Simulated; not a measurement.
# Ba4O8Hg4, r2SCAN: a self-consistent calculation at fixed positions

Program: an electronic-structure code (development build), plane waves with its own PAW datasets. The cell is a known structure type with other elements put in, then strained and with its atoms displaced. It was generated, and needn't be a real material.

## Input

Lengths are in Å, energies in eV and positions fractional. Keys for the starting density, mixing and convergence are left out.

```yaml
crystal:
  lattice:
    - [3.703964, 0.016727, -0.008516]
    - [0.028189, 6.166154, -0.019473]
    - [-0.027805, -0.037728, 11.808696]
  atoms:
    - { symbol: Ba, position: [0.234482, 0.096467, 0.144713] }
    - { symbol: Ba, position: [0.747507, 0.386662, 0.636145] }
    - { symbol: Ba, position: [0.780793, 0.89991, 0.855694] }
    - { symbol: Ba, position: [0.254288, 0.600245, 0.357557] }
    - { symbol: O, position: [0.238865, 0.225789, 0.470867] }
    - { symbol: O, position: [0.73509, 0.264411, 0.970866] }
    - { symbol: O, position: [0.750595, 0.761593, 0.534872] }
    - { symbol: O, position: [0.235229, 0.741623, 0.031516] }
    - { symbol: O, position: [0.261624, 0.654073, 0.746465] }
    - { symbol: O, position: [0.764634, 0.849741, 0.251865] }
    - { symbol: O, position: [0.739216, 0.346819, 0.24813] }
    - { symbol: O, position: [0.263768, 0.158861, 0.756199] }
    - { symbol: Hg, position: [0.242825, 0.904795, 0.610496] }
    - { symbol: Hg, position: [0.752809, 0.596365, 0.10862] }
    - { symbol: Hg, position: [0.743836, 0.112133, 0.393919] }
    - { symbol: Hg, position: [0.257923, 0.408361, 0.891948] }
kpoints:
  mp_grid: { grid: [5, 3, 2], shift: [0.5, 0.5, 0.0] }
magnetization:
  spin_polarized: false
scf:
  occupations: { method: fermi_dirac, width: 0.0805 }
  lower_state_search: "off"
hamiltonian:
  pseudopotentials: { kind: paw }
  xc: r2scan
basis:
  ecutwfc: 500
```

## Result

- Free energy: -83722.0189 eV per cell, -5232.6262 eV per atom (its zero depends on the PAW datasets)
- Energy extrapolated to zero smearing: -83722.0181 eV per cell
- Valence electrons: 168
- k-points at the start of the run: 16
- Spin: not polarised

Electrons near each atom are the smooth valence density's integral over a sphere (radii in Å: Ba 1.40, O 0.95, Hg 1.40). The spheres may overlap, only waves up to 11 Å⁻¹ are summed, and the values aren't ionic charges.

| Atom | Electrons |
|---|---|
| Ba 1 | 7.43 |
| Ba 2 | 7.42 |
| Ba 3 | 7.42 |
| Ba 4 | 7.41 |
| O 5 | 5.63 |
| O 6 | 5.59 |
| O 7 | 5.59 |
| O 8 | 5.60 |
| O 9 | 5.63 |
| O 10 | 5.63 |
| O 11 | 5.65 |
| O 12 | 5.64 |
| Hg 13 | 18.63 |
| Hg 14 | 18.61 |
| Hg 15 | 18.67 |
| Hg 16 | 18.62 |

Long-wave Fourier components of the smooth valence density, as the integral over the cell of the density times exp(-iG·r), in electrons:

| h k l | d, Å | Re | Im |
|---|---|---|---|
| 0 0 1 | 11.808 | -0.32 | 0.25 |
| 0 1 0 | 6.166 | -0.37 | -1.46 |
| 0 0 2 | 5.904 | 6.49 | -0.69 |
| 0 1 -1 | 5.480 | -30.3 | 0.83 |
| 0 1 1 | 5.452 | -31.9 | 2.49 |
| 0 1 -2 | 4.278 | -31.0 | 0.10 |
| 0 1 2 | 4.251 | 30.0 | -2.08 |
| 0 0 3 | 3.936 | -0.59 | 0.41 |
| 1 0 0 | 3.704 | 0.50 | 0.01 |
| 1 0 -1 | 3.539 | -37.5 | 0.11 |
| 1 0 1 | 3.529 | 37.7 | -1.13 |
| 0 1 -3 | 3.327 | 7.13 | 1.03 |
| 0 1 3 | 3.308 | 5.53 | 0.73 |
| 1 1 0 | 3.188 | 3.59 | 1.69 |

This state isn't known to be the ground state.
